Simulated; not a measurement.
# BiSi, a composed functional: a self-consistent calculation at fixed positions

Program: an electronic-structure code (development build), plane waves with its own PAW datasets. The cell is a known structure type with other elements put in, then strained and with its atoms displaced. It was generated, and needn't be a real material.

## Input

Lengths are in Å, energies in eV and positions fractional. Keys for the starting density, mixing and convergence are left out.

```yaml
crystal:
  lattice:
    - [0.00695, 3.985646, 0.010205]
    - [3.977411, 0.00695, 0.002695]
    - [1.990084, 1.988356, -3.106226]
  atoms:
    - { symbol: Bi, position: [0.991165, 0.994639, 0.013897] }
    - { symbol: Si, position: [0.431543, 0.431364, 0.138242] }
kpoints:
  mp_grid: { grid: [5, 5, 6], shift: [0.5, 0.0, 0.0] }
magnetization:
  spin_polarized: false
scf:
  occupations: { method: gaussian, width: 0.0274 }
  lower_state_search: "off"
hamiltonian:
  pseudopotentials: { kind: paw }
  xc:
    exchange: { pbe: { weight: 1.0, kappa: 1.239, mu: 0.2664 } }
    correlation: pbe
basis:
  ecutwfc: 420
```

## Result

- Free energy: -13137.0360 eV per cell, -6568.5180 eV per atom (its zero depends on the PAW datasets)
- Energy extrapolated to zero smearing: -13137.0355 eV per cell
- Valence electrons: 19
- k-points at the start of the run: 76
- Spin: not polarised

Electrons near each atom are the smooth valence density's integral over a sphere (radii in Å: Bi 1.40, Si 1.40). The spheres may overlap, only waves up to 11 Å⁻¹ are summed, and the values aren't ionic charges.

| Atom | Electrons |
|---|---|
| Bi 1 | 12.90 |
| Si 2 | 3.17 |

Long-wave Fourier components of the smooth valence density, as its integral over the cell times exp(-iG·r), in electrons:

| h k l | d, Å | Re | Im |
|---|---|---|---|
| 1 0 0 | 3.364 | 7.53 | -0.11 |
| 0 1 0 | 3.354 | 7.54 | -0.29 |
| 0 1 1 | 3.350 | 7.52 | 0.12 |
| 1 0 1 | 3.349 | 7.52 | 0.32 |
| 0 0 1 | 3.113 | 8.91 | -1.60 |
| 1 1 1 | 2.820 | 8.23 | 0.01 |
| 1 -1 0 | 2.810 | 8.19 | 0.16 |
| 1 1 0 | 2.095 | 4.78 | 0.49 |
| 1 -1 -1 | 2.089 | 4.74 | 0.58 |
| 1 1 2 | 2.085 | 4.74 | -0.47 |
| 1 -1 1 | 2.083 | 4.73 | -0.37 |
| 2 0 1 | 1.993 | 4.32 | 0.10 |
| 0 2 1 | 1.989 | 4.30 | -0.09 |
| 1 0 -1 | 1.844 | 3.65 | 0.67 |

This state isn't known to be the ground state.
